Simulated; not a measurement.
# YSbNi, r2SCAN: a self-consistent calculation at fixed positions

Program: an electronic-structure code (development build), plane waves with its own PAW datasets. The cell matches entry 1523479 of the Crystallography Open Database, at 1.044 times its volume per atom.

## Input

Lengths are in Å, energies in eV and positions fractional. Keys for the starting density, mixing and convergence are left out.

```yaml
crystal:
  lattice:
    - [0.0, 3.202141, 3.202141]
    - [3.202141, 0.0, 3.202141]
    - [3.202141, 3.202141, 0.0]
  atoms:
    - { symbol: "Y", position: [0.5, 0.5, 0.5] }
    - { symbol: Sb, position: [0.0, 0.0, 0.0] }
    - { symbol: Ni, position: [0.25, 0.25, 0.25] }
kpoints:
  mp_grid: { grid: [5, 5, 5], shift: [0.0, 0.0, 0.0] }
magnetization:
  spin_polarized: false
scf:
  occupations: { method: methfessel_paxton, width: 0.0207 }
  lower_state_search: "off"
hamiltonian:
  pseudopotentials: { kind: paw }
  xc: r2scan
basis:
  ecutwfc: 500
```

## Result

- Free energy: -16207.0978 eV per cell, -5402.3659 eV per atom (its zero depends on the PAW datasets)
- Energy extrapolated to zero smearing: -16207.0978 eV per cell
- Valence electrons: 44
- k-points at the start of the run: 10
- Spin: not polarised

Electrons near each atom are the smooth valence density's integral over a sphere (radii in Å: Y 1.40, Sb 1.40, Ni 1.38). The spheres may overlap, only waves up to 11 Å⁻¹ are summed, and the values aren't ionic charges.

| Atom | Electrons |
|---|---|
| Y 1 | 8.94 |
| Sb 2 | 13.24 |
| Ni 3 | 17.72 |

Long-wave Fourier components of the smooth valence density, as its integral over the cell times exp(-iG·r), in electrons:

| h k l | d, Å | Re | Im |
|---|---|---|---|
| 0 0 1 | 3.697 | 3.92 | -15.0 |
| 0 1 0 | 3.697 | 3.92 | -15.0 |
| 1 0 0 | 3.697 | 3.92 | -15.0 |
| 1 1 1 | 3.697 | 3.92 | 15.0 |
| 0 1 1 | 3.202 | 0.90 | 0.00 |
| 1 0 1 | 3.202 | 0.90 | 0.00 |
| 1 1 0 | 3.202 | 0.90 | 0.00 |
| 0 1 -1 | 2.264 | 21.8 | 0.00 |
| 1 0 -1 | 2.264 | 21.8 | 0.00 |
| 1 1 2 | 2.264 | 21.8 | 0.00 |
| 1 2 1 | 2.264 | 21.8 | 0.00 |
| 1 -1 0 | 2.264 | 21.8 | 0.00 |
| 2 1 1 | 2.264 | 21.8 | 0.00 |
| 0 1 2 | 1.931 | 2.92 | 10.1 |

This state isn't known to be the ground state.
